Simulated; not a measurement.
# ZnIO2, RPBE: a self-consistent calculation at fixed positions

Program: an electronic-structure code (development build), plane waves with its own PAW datasets. The cell is a known structure type with other elements put in, at an estimated volume. It was generated, and needn't be a real material.

## Input

Lengths are in Å, energies in eV and positions fractional. Keys for the starting density, mixing and convergence are left out.

```yaml
crystal:
  lattice:
    - [3.129063, 1.820584, 0.0]
    - [3.129063, -1.820584, 0.0]
    - [0.136291, 0.0, -6.196505]
  atoms:
    - { symbol: Zn, position: [0.0, 0.0, 0.0] }
    - { symbol: I, position: [0.5, 0.5, 0.5] }
    - { symbol: O, position: [0.3343, 0.3343, 0.2067] }
    - { symbol: O, position: [0.6657, 0.6657, 0.7933] }
kpoints:
  mp_grid: { grid: [6, 6, 3], shift: [0.0, 0.0, 0.5] }
magnetization:
  spin_polarized: false
scf:
  occupations: { method: fermi_dirac }
  lower_state_search: "off"
hamiltonian:
  pseudopotentials: { kind: paw }
  xc: rpbe
basis:
  ecutwfc: 420
```

## Result

- Free energy: -11980.8790 eV per cell, -2995.2198 eV per atom (its zero depends on the PAW datasets)
- Energy extrapolated to zero smearing: -11980.8235 eV per cell
- Valence electrons: 41
- k-points at the start of the run: 34
- Spin: not polarised

Electrons near each atom are the smooth valence density's integral over a sphere (radii in Å: Zn 1.40, I 1.40, O 0.95). The spheres may overlap, only waves up to 11 Å⁻¹ are summed, and the values aren't ionic charges.

| Atom | Electrons |
|---|---|
| Zn 1 | 10.65 |
| I 2 | 15.01 |
| O 3 | 5.49 |
| O 4 | 5.49 |

Long-wave Fourier components of the smooth valence density, as its integral over the cell times exp(-iG·r), in electrons:

| h k l | d, Å | Re | Im |
|---|---|---|---|
| 0 0 1 | 6.197 | -0.89 | 0.00 |
| 0 1 0 | 3.147 | -6.45 | 0.00 |
| 1 0 0 | 3.147 | -6.45 | 0.00 |
| 1 1 0 | 3.128 | 14.3 | 0.00 |
| 0 0 2 | 3.098 | 11.1 | 0.00 |
| 0 1 1 | 2.818 | 9.32 | 0.00 |
| 1 0 1 | 2.818 | 9.32 | 0.00 |
| 1 1 1 | 2.818 | 4.55 | 0.00 |
| 0 1 -1 | 2.793 | 23.2 | 0.00 |
| 1 0 -1 | 2.793 | 23.2 | 0.00 |
| 1 1 -1 | 2.768 | -9.29 | 0.00 |
| 1 1 2 | 2.226 | 20.7 | 0.00 |
| 0 1 2 | 2.220 | -0.61 | 0.00 |
| 1 0 2 | 2.220 | -0.61 | 0.00 |

This state isn't known to be the ground state.
